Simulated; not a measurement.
# Ni4As8, PBE: a self-consistent calculation at fixed positions

Program: an electronic-structure code (development build), plane waves with its own PAW datasets. The cell is a slab in vacuum. It was generated, and needn't be a real material.

## Input

Lengths are in Å, energies in eV and positions fractional. Keys for the starting density, mixing and convergence are left out.

```yaml
crystal:
  lattice:
    - [3.548605, 0.0, 0.0]
    - [-0.062714, 4.726747, 0.0]
    - [0.0, 0.0, 27.53073631]
  atoms:
    - { symbol: Ni, position: [0.954535, 0.095199, 0.48321971] }
    - { symbol: Ni, position: [0.956516, 0.179249, 0.69125417] }
    - { symbol: Ni, position: [0.480289, 0.516218, 0.38150199] }
    - { symbol: Ni, position: [0.410206, 0.630816, 0.58592603] }
    - { symbol: As, position: [0.032145, 0.176008, 0.36332992] }
    - { symbol: As, position: [0.956477, 0.29953, 0.56578384] }
    - { symbol: As, position: [0.036478, 0.830055, 0.41176538] }
    - { symbol: As, position: [0.967503, 0.946252, 0.61512112] }
    - { symbol: As, position: [0.477504, 0.703653, 0.30874583] }
    - { symbol: As, position: [0.446524, 0.856403, 0.51407168] }
    - { symbol: As, position: [0.437172, 0.350076, 0.45899842] }
    - { symbol: As, position: [0.376929, 0.46972, 0.6616559] }
kpoints:
  mp_grid: { grid: [5, 4, 1], shift: [0.0, 0.5, 0.0] }
magnetization:
  spin_polarized: false
scf:
  occupations: { method: gaussian, width: 0.0124 }
  lower_state_search: "off"
hamiltonian:
  pseudopotentials: { kind: paw }
  xc: pbe
efield:
  axis: 3
  dipole_correction: true
basis:
  ecutwfc: 420
```

## Result

- Free energy: -62204.3222 eV per cell, -5183.6935 eV per atom (its zero depends on the PAW datasets)
- Energy extrapolated to zero smearing: -62204.3222 eV per cell
- Valence electrons: 192
- k-points at the start of the run: 10
- Spin: not polarised

Electrons near each atom are the smooth valence density's integral over a sphere (radii in Å: Ni 1.38, As 1.40). The spheres may overlap, only waves up to 11 Å⁻¹ are summed, and the values aren't ionic charges.

| Atom | Electrons |
|---|---|
| Ni 1 | 18.46 |
| Ni 2 | 17.53 |
| Ni 3 | 18.23 |
| Ni 4 | 18.23 |
| As 5 | 14.29 |
| As 6 | 14.39 |
| As 7 | 14.45 |
| As 8 | 14.40 |
| As 9 | 13.77 |
| As 10 | 14.28 |
| As 11 | 14.31 |
| As 12 | 14.14 |

Long-wave Fourier components of the smooth valence density, as the integral over the cell of the density times exp(-iG·r), in electrons:

| h k l | d, Å | Re | Im |
|---|---|---|---|
| 0 0 1 | 27.531 | -143 | 4.90 |
| 0 0 2 | 13.765 | 40.0 | -2.54 |
| 0 0 3 | 9.177 | 30.3 | -4.56 |
| 0 0 4 | 6.883 | -32.0 | 6.73 |
| 0 0 5 | 5.506 | 1.21 | 0.35 |
| 0 1 0 | 4.727 | -2.64 | -8.68 |
| 0 1 1 | 4.659 | 15.0 | 9.94 |
| 0 1 -1 | 4.659 | -18.0 | 1.24 |
| 0 0 6 | 4.588 | 12.2 | -8.31 |
| 0 1 2 | 4.471 | 5.44 | -2.87 |
| 0 1 -2 | 4.471 | 17.1 | 1.97 |
| 0 1 3 | 4.202 | -41.3 | -2.72 |
| 0 1 -3 | 4.202 | 0.45 | 4.72 |
| 0 0 7 | 3.933 | -2.27 | 4.07 |

This state isn't known to be the ground state. Spin polarisation was switched off, and a magnetic state may lie much lower.
